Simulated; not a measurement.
# Hg4O8Pd, PBE: a self-consistent calculation at fixed positions

Program: an electronic-structure code (development build), plane waves with its own PAW datasets. The cell is a crystal's, with a point defect. It was generated, and needn't be a real material.

## Input

Lengths are in Å, energies in eV and positions fractional. Keys for the starting density, mixing and convergence are left out.

```yaml
crystal:
  lattice:
    - [6.065722, 0.013039, -0.005064]
    - [0.012888, 6.003529, 0.006491]
    - [-0.003998, 0.005184, 4.770914]
  atoms:
    - { symbol: Hg, position: [0.013708, 0.0257, 0.988681] }
    - { symbol: Hg, position: [0.493143, 0.992959, 0.498078] }
    - { symbol: Hg, position: [0.50902, 0.497727, 0.987084] }
    - { symbol: Hg, position: [0.01668, 0.497386, 0.50009] }
    - { symbol: O, position: [0.074017, 0.075594, 0.375224] }
    - { symbol: O, position: [0.425089, 0.945855, 0.89838] }
    - { symbol: O, position: [0.59875, 0.441764, 0.592074] }
    - { symbol: O, position: [0.920774, 0.588085, 0.120966] }
    - { symbol: O, position: [0.902771, 0.936724, 0.590692] }
    - { symbol: O, position: [0.561119, 0.05195, 0.090009] }
    - { symbol: O, position: [0.417889, 0.545922, 0.40155] }
    - { symbol: O, position: [0.072897, 0.43716, 0.90819] }
    - { symbol: Pd, position: [0.221018, 0.740624, 0.21413] }
kpoints:
  mp_grid: { grid: [3, 3, 4], shift: [0.5, 0.5, 0.5] }
magnetization:
  spin_polarized: false
scf:
  occupations: { method: fermi_dirac }
  lower_state_search: "off"
hamiltonian:
  pseudopotentials: { kind: paw }
  xc: pbe
basis:
  ecutwfc: 420
```

## Result

- Free energy: -66738.3753 eV per cell, -5133.7212 eV per atom (its zero depends on the PAW datasets)
- Energy extrapolated to zero smearing: -66738.3032 eV per cell
- Valence electrons: 146
- k-points at the start of the run: 18
- Spin: not polarised

Electrons near each atom are the smooth valence density's integral over a sphere (radii in Å: Hg 1.40, O 0.95, Pd 1.40). The spheres may overlap, only waves up to 11 Å⁻¹ are summed, and the values aren't ionic charges.

| Atom | Electrons |
|---|---|
| Hg 1 | 19.00 |
| Hg 2 | 18.83 |
| Hg 3 | 18.80 |
| Hg 4 | 18.98 |
| O 5 | 5.58 |
| O 6 | 5.82 |
| O 7 | 5.59 |
| O 8 | 5.59 |
| O 9 | 5.47 |
| O 10 | 5.77 |
| O 11 | 5.72 |
| O 12 | 5.55 |
| Pd 13 | 18.15 |

Long-wave Fourier components of the smooth valence density, as its integral over the cell times exp(-iG·r), in electrons:

| h k l | d, Å | Re | Im |
|---|---|---|---|
| 1 0 0 | 6.066 | 2.75 | -17.9 |
| 0 1 0 | 6.003 | -1.00 | 13.4 |
| 0 0 1 | 4.771 | 3.21 | -13.8 |
| 1 1 0 | 4.276 | 11.7 | -0.66 |
| 1 -1 0 | 4.258 | -13.7 | -0.22 |
| 1 0 -1 | 3.753 | 14.2 | 0.86 |
| 1 0 1 | 3.747 | -13.5 | -6.50 |
| 0 1 1 | 3.739 | 14.6 | 1.31 |
| 0 1 -1 | 3.731 | -12.2 | 0.01 |
| 1 1 1 | 3.185 | 34.2 | -12.8 |
| 1 1 -1 | 3.184 | 27.7 | 6.20 |
| 1 -1 -1 | 3.181 | 28.5 | -14.7 |
| 1 -1 1 | 3.172 | 24.4 | 9.94 |
| 2 0 0 | 3.033 | 56.8 | -8.42 |

This state isn't known to be the ground state.
